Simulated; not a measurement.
# Be4H4, PBE: a self-consistent calculation at fixed positions

Program: an electronic-structure code (development build), plane waves with its own PAW datasets. The cell is a known structure type with other elements put in, then strained and with its atoms displaced. It was generated, and needn't be a real material.

## Input

Lengths are in Å, energies in eV and positions fractional. Keys for the starting density, mixing and convergence are left out.

```yaml
crystal:
  lattice:
    - [4.514956, 0.06207, 0.092176]
    - [0.06207, 4.647001, -0.082671]
    - [0.047932, -0.042989, 2.441157]
  atoms:
    - { symbol: Be, position: [0.328708, 0.654252, 0.975733] }
    - { symbol: Be, position: [0.832548, 0.825667, 0.509126] }
    - { symbol: Be, position: [0.679712, 0.333355, 0.991376] }
    - { symbol: Be, position: [0.160409, 0.154053, 0.499361] }
    - { symbol: H, position: [0.325348, 0.323444, 0.020061] }
    - { symbol: H, position: [0.204193, 0.826046, 0.526501] }
    - { symbol: H, position: [0.688732, 0.680054, 0.010697] }
    - { symbol: H, position: [0.812032, 0.196599, 0.485863] }
kpoints:
  mp_grid: { grid: [4, 4, 7], shift: [0.0, 0.0, 0.0] }
magnetization:
  spin_polarized: false
scf:
  occupations: { method: tetrahedron }
  lower_state_search: "off"
hamiltonian:
  pseudopotentials: { kind: paw }
  xc: pbe
basis:
  ecutwfc: 420
```

## Result

- Free energy: -429.5529 eV per cell, -53.6941 eV per atom (its zero depends on the PAW datasets)
- Valence electrons: 12
- k-points at the start of the run: 58
- Spin: not polarised

Electrons near each atom are the smooth valence density's integral over a sphere (radii in Å: Be 1.31, H 0.66). The spheres may overlap, only waves up to 11 Å⁻¹ are summed, and the values aren't ionic charges.

| Atom | Electrons |
|---|---|
| Be 1 | 2.29 |
| Be 2 | 2.17 |
| Be 3 | 2.36 |
| Be 4 | 2.21 |
| H 5 | 0.74 |
| H 6 | 0.76 |
| H 7 | 0.75 |
| H 8 | 0.77 |

Long-wave Fourier components of the smooth valence density, as its integral over the cell times exp(-iG·r), in electrons:

| h k l | d, Å | Re | Im |
|---|---|---|---|
| 0 1 0 | 4.643 | -0.13 | -0.01 |
| 1 0 0 | 4.511 | 0.01 | 0.07 |
| 1 1 0 | 3.282 | 1.37 | -0.17 |
| 1 -1 0 | 3.191 | 1.09 | -0.08 |
| 0 0 1 | 2.438 | 0.03 | 0.02 |
| 0 2 0 | 2.322 | -1.59 | 0.11 |
| 2 0 0 | 2.256 | -1.67 | 0.15 |
| 0 1 -1 | 2.192 | -0.89 | -0.03 |
| 1 0 1 | 2.183 | -0.85 | 0.07 |
| 0 1 1 | 2.127 | -1.09 | 0.09 |
| 1 0 -1 | 2.109 | -0.93 | 0.00 |
| 1 2 0 | 2.088 | 1.07 | -0.23 |
| 2 1 0 | 2.052 | 0.93 | -0.16 |
| 1 -2 0 | 2.041 | -1.05 | -0.12 |

This state isn't known to be the ground state.
